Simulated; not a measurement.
# Co2, PBE: a self-consistent calculation at fixed positions

Program: an electronic-structure code (development build), plane waves with its own PAW datasets. The cell is a known structure type with other elements put in, at an estimated volume. It was generated, and needn't be a real material.

## Input

Lengths are in Å, energies in eV and positions fractional. Keys for the starting density, mixing and convergence are left out.

```yaml
crystal:
  lattice:
    - [2.32445102, -0.00499996, 0.05120992]
    - [0.01696185, 2.48631003, -0.01487323]
    - [0.07582589, 0.11544434, 3.56669892]
  atoms:
    - { symbol: Co, position: [0.001182594, 0.958865222, 0.025698074], spin: 2.74, spin_axis: [0.0, 0.0, 1.0] }
    - { symbol: Co, position: [0.48644104, 0.499170761, 0.482139964], spin: 2.74, spin_axis: [0.86603, 0.0, 0.5] }
kpoints:
  mp_grid: { grid: [8, 7, 5], shift: [0.0, 0.0, 0.0] }
magnetization:
  noncollinear: true
  spin_orbit: false
scf:
  occupations: { method: fermi_dirac, width: 0.0587 }
hamiltonian:
  pseudopotentials: { kind: paw }
  xc: pbe
basis:
  ecutwfc: 420
```

## Result

The moments were held by a constraint that the input above leaves out: spin_locking {"lock_directions": true}.

- Free energy: -10251.8368 eV per cell, -5125.9184 eV per atom (its zero depends on the PAW datasets)
- Energy extrapolated to zero smearing: -10251.8189 eV per cell
- Valence electrons: 34
- k-points at the start of the run: 141
- Spin: spinor wavefunctions
- Total spin moment of the cell: about (1.3, 0.0, 2.2) μB

Electrons near each atom are the smooth valence density's integral over a sphere (radii in Å: Co 1.39). The spheres may overlap, only waves up to 11 Å⁻¹ are summed, and the values aren't ionic charges. The spin moments are the program's own, under a smooth weight round each atom that overlaps its neighbours', so an atom can show some of a neighbour's spin and they needn't add up to the total.

| Atom | Electrons | Spin moment (x, y, z), μB |
|---|---|---|
| Co 1 | 17.26 | 0.01, 0.00, 1.48 |
| Co 2 | 17.26 | 1.27, 0.00, 0.75 |

Long-wave Fourier components of the smooth valence density, as its integral over the cell times exp(-iG·r), in electrons:

| h k l | d, Å | Re | Im |
|---|---|---|---|
| 0 0 1 | 3.565 | -0.09 | -3.73 |
| 0 1 0 | 2.486 | -0.38 | 2.83 |
| 1 0 0 | 2.323 | 0.04 | -0.99 |
| 0 1 1 | 2.064 | 19.5 | 2.09 |
| 0 1 -1 | 2.014 | 18.3 | 2.88 |
| 1 0 1 | 1.986 | 18.6 | 0.27 |
| 1 0 -1 | 1.909 | 18.1 | 1.15 |
| 0 0 2 | 1.782 | 16.4 | -0.81 |
| 1 1 0 | 1.700 | 16.0 | 2.76 |
| 1 -1 0 | 1.694 | 15.9 | -1.48 |
| 1 1 1 | 1.565 | 0.12 | -0.83 |
| 1 -1 1 | 1.538 | -0.52 | -4.41 |
| 1 -1 -1 | 1.522 | -0.04 | -0.52 |
| 1 1 -1 | 1.506 | -0.59 | 2.99 |
